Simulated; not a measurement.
# SrBi3, PBE0: a self-consistent calculation at fixed positions

Program: an electronic-structure code (development build), plane waves with its own PAW datasets. The cell is a known structure type with other elements put in, then strained and with its atoms displaced. It was generated, and needn't be a real material.

## Input

Lengths are in Å, energies in eV and positions fractional. Keys for the starting density, mixing and convergence are left out.

```yaml
crystal:
  lattice:
    - [5.014967, 0.037178, 0.033724]
    - [0.037178, 5.036041, 0.079956]
    - [0.034124, 0.080906, 5.186692]
  atoms:
    - { symbol: Sr, position: [0.938493, 0.954205, 0.937055] }
    - { symbol: Bi, position: [0.475022, 0.487321, 0.983149] }
    - { symbol: Bi, position: [0.044543, 0.467596, 0.400299] }
    - { symbol: Bi, position: [0.535053, 0.033385, 0.423057] }
kpoints:
  mp_grid: { grid: [2, 2, 2], shift: [0, 0, 0] }
magnetization:
  spin_polarized: false
scf:
  occupations: { method: fermi_dirac }
hamiltonian:
  pseudopotentials: { kind: paw }
  xc: pbe0
basis:
  ecutwfc: 420
```

## Result

The hybrid ran on the mesh above. Its free energy and density were then corrected to a 4×4×4 mesh, by adding the change that a PBE run showed between the two meshes.

- Free energy: -40739.3780 eV per cell, -10184.8445 eV per atom (its zero depends on the PAW datasets)
- Valence electrons: 55
- k-points at the start of the run: 8
- Spin: not polarised

Electrons near each atom are the smooth valence density's integral over a sphere (radii in Å: Sr 1.40, Bi 1.40). The spheres may overlap, only waves up to 11 Å⁻¹ are summed, and the values aren't ionic charges.

| Atom | Electrons |
|---|---|
| Sr 1 | 8.04 |
| Bi 2 | 12.84 |
| Bi 3 | 12.80 |
| Bi 4 | 12.82 |

Long-wave Fourier components of the smooth valence density, as its integral over the cell times exp(-iG·r), in electrons:

| h k l | d, Å | Re | Im |
|---|---|---|---|
| 0 0 1 | 5.184 | -1.53 | -8.34 |
| 0 1 0 | 5.034 | -4.75 | -3.67 |
| 1 0 0 | 5.014 | -5.12 | 0.23 |
| 0 1 1 | 3.669 | -7.73 | 6.26 |
| 1 0 1 | 3.628 | -4.95 | 0.74 |
| 1 0 -1 | 3.581 | -2.53 | 0.87 |
| 1 1 0 | 3.579 | -4.44 | 10.2 |
| 0 1 -1 | 3.556 | -2.58 | 1.82 |
| 1 -1 0 | 3.527 | -2.87 | 5.63 |
| 1 1 1 | 2.989 | 24.0 | 11.2 |
| 1 -1 -1 | 2.934 | 22.1 | -12.0 |
| 1 1 -1 | 2.903 | 22.2 | -8.69 |
| 1 -1 1 | 2.899 | 25.6 | 8.01 |
| 0 0 2 | 2.592 | 14.9 | 15.7 |

This state isn't known to be the ground state.
